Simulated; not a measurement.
# Ca2Sn2Ga2O10, a composed functional: a self-consistent calculation at fixed positions

Program: an electronic-structure code (development build), plane waves with its own PAW datasets. The cell is a known structure type with other elements put in, at an estimated volume. It was generated, and needn't be a real material.

## Input

Lengths are in Å, energies in eV and positions fractional. Keys for the starting density, mixing and convergence are left out.

```yaml
crystal:
  lattice:
    - [-7.276732, 0.0, 0.0]
    - [-1.343735, -4.512367, 3.108149]
    - [-1.343735, 4.512367, 3.108149]
  atoms:
    - { symbol: Ca, position: [0.75, 0.83732, 0.16268] }
    - { symbol: Ca, position: [0.25, 0.16268, 0.83732] }
    - { symbol: Sn, position: [0.5, 0.5, 0.5] }
    - { symbol: Sn, position: [0.0, 0.5, 0.5] }
    - { symbol: Ga, position: [0.25, 0.8181, 0.1819] }
    - { symbol: Ga, position: [0.75, 0.1819, 0.8181] }
    - { symbol: O, position: [0.25, 0.4131, 0.5869] }
    - { symbol: O, position: [0.75, 0.5869, 0.4131] }
    - { symbol: O, position: [0.0868, 0.1073, 0.2429] }
    - { symbol: O, position: [0.4132, 0.7571, 0.8927] }
    - { symbol: O, position: [0.9132, 0.8927, 0.7571] }
    - { symbol: O, position: [0.5868, 0.2429, 0.1073] }
    - { symbol: O, position: [0.6282, 0.16875, 0.59325] }
    - { symbol: O, position: [0.8718, 0.40675, 0.83125] }
    - { symbol: O, position: [0.3718, 0.83125, 0.40675] }
    - { symbol: O, position: [0.1282, 0.59325, 0.16875] }
kpoints:
  mp_grid: { grid: [3, 4, 4], shift: [0.0, 0.0, 0.0] }
magnetization:
  spin_polarized: false
scf:
  occupations: { method: fermi_dirac }
  lower_state_search: "off"
hamiltonian:
  pseudopotentials: { kind: paw }
  xc: { exchange: slater, correlation: lda }
basis:
  ecutwfc: 420
```

## Result

- Free energy: -28273.4423 eV per cell, -1767.0901 eV per atom (its zero depends on the PAW datasets)
- Energy extrapolated to zero smearing: -28273.2217 eV per cell
- Valence electrons: 134
- k-points at the start of the run: 17
- Spin: not polarised

Electrons near each atom are the smooth valence density's integral over a sphere (radii in Å: Ca 1.40, Sn 1.40, Ga 1.40, O 0.95). The spheres may overlap, only waves up to 11 Å⁻¹ are summed, and the values aren't ionic charges.

| Atom | Electrons |
|---|---|
| Ca 1 | 8.52 |
| Ca 2 | 8.52 |
| Sn 3 | 12.70 |
| Sn 4 | 12.70 |
| Ga 5 | 15.28 |
| Ga 6 | 15.28 |
| O 7 | 5.71 |
| O 8 | 5.71 |
| O 9 | 5.75 |
| O 10 | 5.75 |
| O 11 | 5.75 |
| O 12 | 5.75 |
| O 13 | 5.73 |
| O 14 | 5.73 |
| O 15 | 5.73 |
| O 16 | 5.73 |

Long-wave Fourier components of the smooth valence density, as its integral over the cell times exp(-iG·r), in electrons:

| h k l | d, Å | Re | Im |
|---|---|---|---|
| 0 0 1 | 5.119 | -8.91 | 0.00 |
| 0 1 0 | 5.119 | -8.91 | 0.00 |
| 1 0 1 | 4.911 | -11.4 | 0.00 |
| 1 1 0 | 4.911 | 11.4 | 0.00 |
| 0 1 -1 | 4.512 | 0.19 | 0.00 |
| 1 1 -1 | 3.739 | 13.4 | 0.00 |
| 1 -1 1 | 3.739 | -13.4 | 0.00 |
| 1 0 -1 | 3.542 | 16.6 | 0.00 |
| 1 -1 0 | 3.542 | -16.6 | 0.00 |
| 2 0 1 | 3.341 | -36.6 | 0.00 |
| 2 1 0 | 3.341 | -36.6 | 0.00 |
| 2 0 0 | 3.340 | -15.2 | 0.00 |
| 0 1 1 | 3.108 | 46.0 | 0.00 |
| 2 1 1 | 2.927 | -21.9 | 0.00 |

This state isn't known to be the ground state.
